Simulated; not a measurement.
# C15Be, PBE: a self-consistent calculation at fixed positions

Program: an electronic-structure code (development build), plane waves with its own PAW datasets. The cell is a crystal's, with a point defect. It was generated, and needn't be a real material.

## Input

Lengths are in Å, energies in eV and positions fractional. Keys for the starting density, mixing and convergence are left out.

```yaml
crystal:
  lattice:
    - [0.0, 3.56160723, 3.56160723]
    - [3.56160723, 0.0, 3.56160723]
    - [3.56160723, 3.56160723, 0.0]
  atoms:
    - { symbol: C, position: [0.0, 0.0, 0.0] }
    - { symbol: C, position: [0.0, 0.0, 0.5] }
    - { symbol: C, position: [0.0, 0.5, 0.0] }
    - { symbol: C, position: [0.0, 0.5, 0.5] }
    - { symbol: C, position: [0.5, 0.0, 0.0] }
    - { symbol: C, position: [0.5, 0.0, 0.5] }
    - { symbol: C, position: [0.5, 0.5, 0.0] }
    - { symbol: C, position: [0.5, 0.5, 0.5] }
    - { symbol: C, position: [0.125, 0.125, 0.125] }
    - { symbol: C, position: [0.125, 0.125, 0.625] }
    - { symbol: C, position: [0.125, 0.625, 0.125] }
    - { symbol: C, position: [0.125, 0.625, 0.625] }
    - { symbol: C, position: [0.625, 0.125, 0.125] }
    - { symbol: C, position: [0.625, 0.125, 0.625] }
    - { symbol: C, position: [0.625, 0.625, 0.125] }
    - { symbol: Be, position: [0.625, 0.625, 0.625] }
kpoints:
  mp_grid: { grid: [5, 5, 5], shift: [0.0, 0.0, 0.0] }
magnetization:
  spin_polarized: true
  initial_magnetization: 2.0
scf:
  occupations: { method: gaussian, width: 0.0585 }
hamiltonian:
  pseudopotentials: { kind: paw }
  xc: pbe
basis:
  ecutwfc: 420
```

## Result

- Free energy: -3849.0272 eV per cell, -240.5642 eV per atom (its zero depends on the PAW datasets)
- Energy extrapolated to zero smearing: -3849.0242 eV per cell
- Valence electrons: 62
- k-points at the start of the run: 10
- Spin: collinear, with every site's spin moment under 0.01 μB

Electrons near each atom are the smooth valence density's integral over a sphere (radii in Å: C 1.06, Be 1.31). The spheres may overlap, only waves up to 11 Å⁻¹ are summed, and the values aren't ionic charges.

| Atom | Electrons |
|---|---|
| C 1 | 4.70 |
| C 2 | 4.70 |
| C 3 | 4.70 |
| C 4 | 4.61 |
| C 5 | 4.70 |
| C 6 | 4.61 |
| C 7 | 4.61 |
| C 8 | 4.61 |
| C 9 | 4.70 |
| C 10 | 4.68 |
| C 11 | 4.68 |
| C 12 | 4.68 |
| C 13 | 4.68 |
| C 14 | 4.68 |
| C 15 | 4.68 |
| Be 16 | 5.28 |

Long-wave Fourier components of the smooth valence density, as its integral over the cell times exp(-iG·r), in electrons:

| h k l | d, Å | Re | Im |
|---|---|---|---|
| 1 1 1 | 4.113 | -1.11 | -1.17 |
| 0 0 1 | 4.113 | 1.11 | -1.17 |
| 0 1 0 | 4.113 | 1.11 | -1.17 |
| 1 0 0 | 4.113 | 1.11 | -1.17 |
| 0 1 1 | 3.562 | 0.00 | 1.57 |
| 1 0 1 | 3.562 | 0.00 | 1.57 |
| 1 1 0 | 3.562 | 0.00 | 1.57 |
| 0 1 -1 | 2.518 | -1.27 | 0.00 |
| 1 0 -1 | 2.518 | -1.27 | 0.00 |
| 1 1 2 | 2.518 | 1.27 | 0.00 |
| 1 2 1 | 2.518 | 1.27 | 0.00 |
| 1 -1 0 | 2.518 | -1.27 | 0.00 |
| 2 1 1 | 2.518 | 1.27 | 0.00 |
| 0 2 1 | 2.148 | -0.82 | -0.82 |

This state isn't known to be the ground state.
